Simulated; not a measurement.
# CsCd4As3, PBE: a self-consistent calculation at fixed positions

Program: an electronic-structure code (development build), plane waves with its own PAW datasets. The cell matches entry 4326065 of the Crystallography Open Database, at 1.001 times its volume per atom.

## Input

Lengths are in Å, energies in eV and positions fractional. Keys for the starting density, mixing and convergence are left out.

```yaml
crystal:
  lattice:
    - [4.500009, 0.0, 0.0]
    - [0.0, 4.500009, 0.0]
    - [0.0, 0.0, 10.78942]
  atoms:
    - { symbol: Cs, position: [0.0, 0.0, 0.5] }
    - { symbol: Cd, position: [0.0, 0.5, 0.16323] }
    - { symbol: Cd, position: [0.5, 0.0, 0.16323] }
    - { symbol: Cd, position: [0.0, 0.5, 0.83677] }
    - { symbol: Cd, position: [0.5, 0.0, 0.83677] }
    - { symbol: As, position: [0.5, 0.5, 0.3015] }
    - { symbol: As, position: [0.5, 0.5, 0.6985] }
    - { symbol: As, position: [0.0, 0.0, 0.0] }
kpoints:
  mp_grid: { grid: [4, 4, 2], shift: [0.5, 0.5, 0.0] }
magnetization:
  spin_polarized: false
scf:
  occupations: { method: fermi_dirac }
  lower_state_search: "off"
hamiltonian:
  pseudopotentials: { kind: paw }
  xc: pbe
basis:
  ecutwfc: 420
```

## Result

- Free energy: -53259.1466 eV per cell, -6657.3933 eV per atom (its zero depends on the PAW datasets)
- Energy extrapolated to zero smearing: -53259.1461 eV per cell
- Valence electrons: 134
- k-points at the start of the run: 6
- Spin: not polarised

Electrons near each atom are the smooth valence density's integral over a sphere (radii in Å: Cs 1.40, Cd 1.40, As 1.40). The spheres may overlap, only waves up to 11 Å⁻¹ are summed, and the values aren't ionic charges.

| Atom | Electrons |
|---|---|
| Cs 1 | 6.69 |
| Cd 2 | 18.75 |
| Cd 3 | 18.75 |
| Cd 4 | 18.75 |
| Cd 5 | 18.75 |
| As 6 | 14.04 |
| As 7 | 14.04 |
| As 8 | 14.07 |

Long-wave Fourier components of the smooth valence density, as its integral over the cell times exp(-iG·r), in electrons:

| h k l | d, Å | Re | Im |
|---|---|---|---|
| 0 0 1 | 10.789 | 37.1 | 0.00 |
| 0 0 2 | 5.395 | -33.9 | 0.00 |
| 0 1 0 | 4.500 | -7.25 | 0.00 |
| 1 0 0 | 4.500 | -7.25 | 0.00 |
| 0 1 1 | 4.153 | 14.8 | 0.00 |
| 0 1 -1 | 4.153 | 14.8 | 0.00 |
| 1 0 1 | 4.153 | 14.8 | 0.00 |
| 1 0 -1 | 4.153 | 14.8 | 0.00 |
| 0 0 3 | 3.596 | -34.0 | 0.00 |
| 0 1 2 | 3.456 | 32.3 | 0.00 |
| 0 1 -2 | 3.456 | 32.3 | 0.00 |
| 1 0 2 | 3.456 | 32.3 | 0.00 |
| 1 0 -2 | 3.456 | 32.3 | 0.00 |
| 1 1 0 | 3.182 | -21.1 | 0.00 |

This state isn't known to be the ground state.
